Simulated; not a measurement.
# Bi4O9Si2N, a composed functional: a self-consistent calculation at fixed positions

Program: an electronic-structure code (development build), plane waves with its own PAW datasets. The cell is a crystal's, with a point defect. It was generated, and needn't be a real material.

## Input

Lengths are in Å, energies in eV and positions fractional. Keys for the starting density, mixing and convergence are left out.

```yaml
crystal:
  lattice:
    - [0.061776, 5.663305, 0.071562]
    - [7.781745, -2.743554, 0.001183]
    - [-0.025368, -0.070038, -5.217542]
  atoms:
    - { symbol: Bi, position: [0.407193, 0.336631, 0.763631] }
    - { symbol: Bi, position: [0.623717, 0.671798, 0.246333] }
    - { symbol: Bi, position: [0.052499, 0.668645, 0.761109] }
    - { symbol: Bi, position: [0.95174, 0.332153, 0.238187] }
    - { symbol: O, position: [0.583093, 0.994425, 0.482971] }
    - { symbol: O, position: [0.418055, 0.998203, 0.984814] }
    - { symbol: O, position: [0.277791, 0.198437, 0.341462] }
    - { symbol: O, position: [0.72747, 0.802251, 0.829996] }
    - { symbol: O, position: [0.082525, 0.80897, 0.330235] }
    - { symbol: O, position: [0.942686, 0.193589, 0.832913] }
    - { symbol: Si, position: [0.691819, 0.008065, 0.79014] }
    - { symbol: Si, position: [0.316705, 0.999722, 0.281838] }
    - { symbol: O, position: [0.73878, 0.51036, 0.525258] }
    - { symbol: "N", position: [0.257133, 0.483259, 0.016607] }
    - { symbol: O, position: [0.230983, 0.496558, 0.524] }
    - { symbol: O, position: [0.755232, 0.501919, 0.023658] }
kpoints:
  mp_grid: { grid: [4, 3, 4], shift: [0.5, 0.5, 0.5] }
magnetization:
  spin_polarized: false
scf:
  occupations: { method: fermi_dirac }
  lower_state_search: "off"
hamiltonian:
  pseudopotentials: { kind: paw }
  xc: { exchange: slater, correlation: pbe }
basis:
  ecutwfc: 420
```

## Result

- Free energy: -54434.4539 eV per cell, -3402.1534 eV per atom (its zero depends on the PAW datasets)
- Energy extrapolated to zero smearing: -54434.3786 eV per cell
- Valence electrons: 127
- k-points at the start of the run: 24
- Spin: not polarised

Electrons near each atom are the smooth valence density's integral over a sphere (radii in Å: Bi 1.40, O 0.95, Si 1.40, N 1.02). The spheres may overlap, only waves up to 11 Å⁻¹ are summed, and the values aren't ionic charges.

| Atom | Electrons |
|---|---|
| Bi 1 | 12.75 |
| Bi 2 | 12.73 |
| Bi 3 | 12.68 |
| Bi 4 | 12.78 |
| O 5 | 5.73 |
| O 6 | 5.74 |
| O 7 | 5.60 |
| O 8 | 5.60 |
| O 9 | 5.62 |
| O 10 | 5.62 |
| Si 11 | 5.25 |
| Si 12 | 5.52 |
| O 13 | 5.60 |
| N 14 | 4.71 |
| O 15 | 5.53 |
| O 16 | 5.63 |

Long-wave Fourier components of the smooth valence density, as its integral over the cell times exp(-iG·r), in electrons:

| h k l | d, Å | Re | Im |
|---|---|---|---|
| 0 1 0 | 7.811 | -22.6 | 0.26 |
| 1 0 0 | 5.360 | 1.19 | 1.87 |
| 1 -1 0 | 5.285 | 2.71 | -2.22 |
| 0 0 1 | 5.216 | 1.74 | 0.41 |
| 0 1 -1 | 4.356 | -0.34 | -0.11 |
| 0 1 1 | 4.319 | -0.36 | -1.93 |
| 0 2 0 | 3.905 | -3.67 | 1.33 |
| 1 1 0 | 3.875 | -20.7 | -1.27 |
| 1 -2 0 | 3.791 | -20.7 | 2.15 |
| 1 0 -1 | 3.791 | -3.22 | 4.18 |
| 1 -1 -1 | 3.752 | -4.44 | 1.26 |
| 1 0 1 | 3.688 | 4.24 | 2.73 |
| 1 -1 1 | 3.674 | 4.71 | 1.74 |
| 1 1 -1 | 3.148 | 29.6 | -8.45 |

This state isn't known to be the ground state.
